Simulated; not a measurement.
# Co2Lu, r2SCAN: a self-consistent calculation at fixed positions

Program: an electronic-structure code (development build), plane waves with its own PAW datasets. The cell is a known structure type with other elements put in, then strained and with its atoms displaced. It was generated, and needn't be a real material.

## Input

Lengths are in Å, energies in eV and positions fractional. Keys for the starting density, mixing and convergence are left out.

```yaml
crystal:
  lattice:
    - [0.002138, 3.686967, 0.000259]
    - [3.688217, 0.002138, -0.000611]
    - [1.845905, 1.844244, -4.385931]
  atoms:
    - { symbol: Co, position: [0.731079, 0.244194, 0.489326] }
    - { symbol: Co, position: [0.238902, 0.747356, 0.522522] }
    - { symbol: Lu, position: [0.983119, 0.978688, 0.988704] }
kpoints:
  mp_grid: { grid: [5, 5, 4], shift: [0.0, 0.0, 0.5] }
magnetization:
  spin_polarized: false
scf:
  occupations: { method: fermi_dirac }
  lower_state_search: "off"
hamiltonian:
  pseudopotentials: { kind: paw }
  xc: r2scan
basis:
  ecutwfc: 500
```

## Result

- Free energy: -25004.4420 eV per cell, -8334.8140 eV per atom (its zero depends on the PAW datasets)
- Energy extrapolated to zero smearing: -25004.3257 eV per cell
- Valence electrons: 59
- k-points at the start of the run: 50
- Spin: not polarised

Electrons near each atom are the smooth valence density's integral over a sphere (radii in Å: Co 1.39, Lu 1.40). The spheres may overlap, only waves up to 11 Å⁻¹ are summed, and the values aren't ionic charges.

| Atom | Electrons |
|---|---|
| Co 1 | 16.49 |
| Co 2 | 16.51 |
| Lu 3 | 22.85 |

Long-wave Fourier components of the smooth valence density, as the integral over the cell of the density times exp(-iG·r), in electrons:

| h k l | d, Å | Re | Im |
|---|---|---|---|
| 0 0 1 | 4.386 | -8.80 | 2.56 |
| 0 1 1 | 3.400 | 14.9 | 3.76 |
| 0 1 0 | 3.400 | 18.4 | 2.45 |
| 1 0 0 | 3.399 | 17.6 | 1.87 |
| 1 0 1 | 3.399 | 21.5 | 3.43 |
| 1 1 1 | 2.609 | -7.91 | 2.92 |
| 1 -1 0 | 2.606 | -7.40 | -2.02 |
| 0 1 2 | 2.292 | 18.3 | 3.62 |
| 1 0 -1 | 2.291 | 12.6 | 0.28 |
| 0 1 -1 | 2.291 | 16.1 | 1.01 |
| 1 0 2 | 2.291 | 8.88 | 3.39 |
| 1 1 2 | 2.242 | 33.3 | 6.15 |
| 1 1 0 | 2.242 | 34.4 | 5.89 |
| 1 -1 -1 | 2.241 | 34.7 | 0.83 |

This state isn't known to be the ground state. Spin polarisation was switched off, and a magnetic state may lie much lower.
